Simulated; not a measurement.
# Si2In4S8, LDA: a self-consistent calculation at fixed positions

Program: an electronic-structure code (development build), plane waves with its own PAW datasets. The cell is a known structure type with other elements put in, at an estimated volume, with no exact symmetry. It was generated, and needn't be a real material.

## Input

Lengths are in Å, energies in eV and positions fractional. Keys for the starting density, mixing and convergence are left out.

```yaml
crystal:
  lattice:
    - [0.01612651, 5.35675399, 5.20207521]
    - [5.33300638, 0.02894431, 5.18925742]
    - [5.35920144, 5.37013226, 0.00274925]
  atoms:
    - { symbol: Si, position: [0.994609, 0.995637, 0.999834] }
    - { symbol: Si, position: [0.245398, 0.242551, 0.265949] }
    - { symbol: In, position: [0.621609, 0.61995, 0.634491] }
    - { symbol: In, position: [0.116805, 0.636252, 0.618531] }
    - { symbol: In, position: [0.627436, 0.632811, 0.12499] }
    - { symbol: In, position: [0.625534, 0.124728, 0.618726] }
    - { symbol: S, position: [0.396597, 0.392625, 0.37967] }
    - { symbol: S, position: [0.411827, 0.877261, 0.846998] }
    - { symbol: S, position: [0.369052, 0.396274, 0.835277] }
    - { symbol: S, position: [0.868623, 0.412503, 0.871069] }
    - { symbol: S, position: [0.844912, 0.389926, 0.382486] }
    - { symbol: S, position: [0.848961, 0.871439, 0.859926] }
    - { symbol: S, position: [0.390538, 0.828075, 0.390098] }
    - { symbol: S, position: [0.851937, 0.865177, 0.417615] }
kpoints:
  mp_grid: { grid: [3, 3, 3], shift: [0.5, 0.5, 0.5] }
magnetization:
  spin_polarized: false
scf:
  occupations: { method: cold, width: 0.0635 }
  lower_state_search: "off"
hamiltonian:
  pseudopotentials: { kind: paw }
  xc: lda
basis:
  ecutwfc: 420
```

## Result

- Free energy: -30005.4720 eV per cell, -2143.2480 eV per atom (its zero depends on the PAW datasets)
- Energy extrapolated to zero smearing: -30005.4718 eV per cell
- Valence electrons: 108
- k-points at the start of the run: 14
- Spin: not polarised

Electrons near each atom are the smooth valence density's integral over a sphere (radii in Å: Si 1.40, In 1.40, S 1.32). The spheres may overlap, only waves up to 11 Å⁻¹ are summed, and the values aren't ionic charges.

| Atom | Electrons |
|---|---|
| Si 1 | 2.89 |
| Si 2 | 2.90 |
| In 3 | 11.64 |
| In 4 | 11.71 |
| In 5 | 11.73 |
| In 6 | 11.74 |
| S 7 | 5.41 |
| S 8 | 5.42 |
| S 9 | 5.36 |
| S 10 | 5.40 |
| S 11 | 5.40 |
| S 12 | 5.46 |
| S 13 | 5.44 |
| S 14 | 5.44 |

Long-wave Fourier components of the smooth valence density, as its integral over the cell times exp(-iG·r), in electrons:

| h k l | d, Å | Re | Im |
|---|---|---|---|
| 1 1 1 | 6.129 | -16.7 | -16.7 |
| 0 0 1 | 6.125 | -16.7 | 16.1 |
| 1 0 0 | 6.105 | -15.7 | 16.6 |
| 0 1 0 | 6.085 | -15.2 | 16.8 |
| 1 0 1 | 5.349 | 0.49 | 0.19 |
| 0 1 1 | 5.338 | -0.99 | 0.34 |
| 1 1 0 | 5.194 | -0.81 | 0.01 |
| 1 1 2 | 3.793 | 4.10 | 1.71 |
| 1 -1 0 | 3.763 | 3.86 | 0.63 |
| 2 1 1 | 3.732 | 4.03 | -0.38 |
| 1 0 -1 | 3.726 | 3.91 | 0.44 |
| 0 1 -1 | 3.721 | 3.87 | -0.77 |
| 1 2 1 | 3.719 | 4.14 | -1.90 |
| 2 1 2 | 3.225 | 11.8 | -13.0 |

This state isn't known to be the ground state.
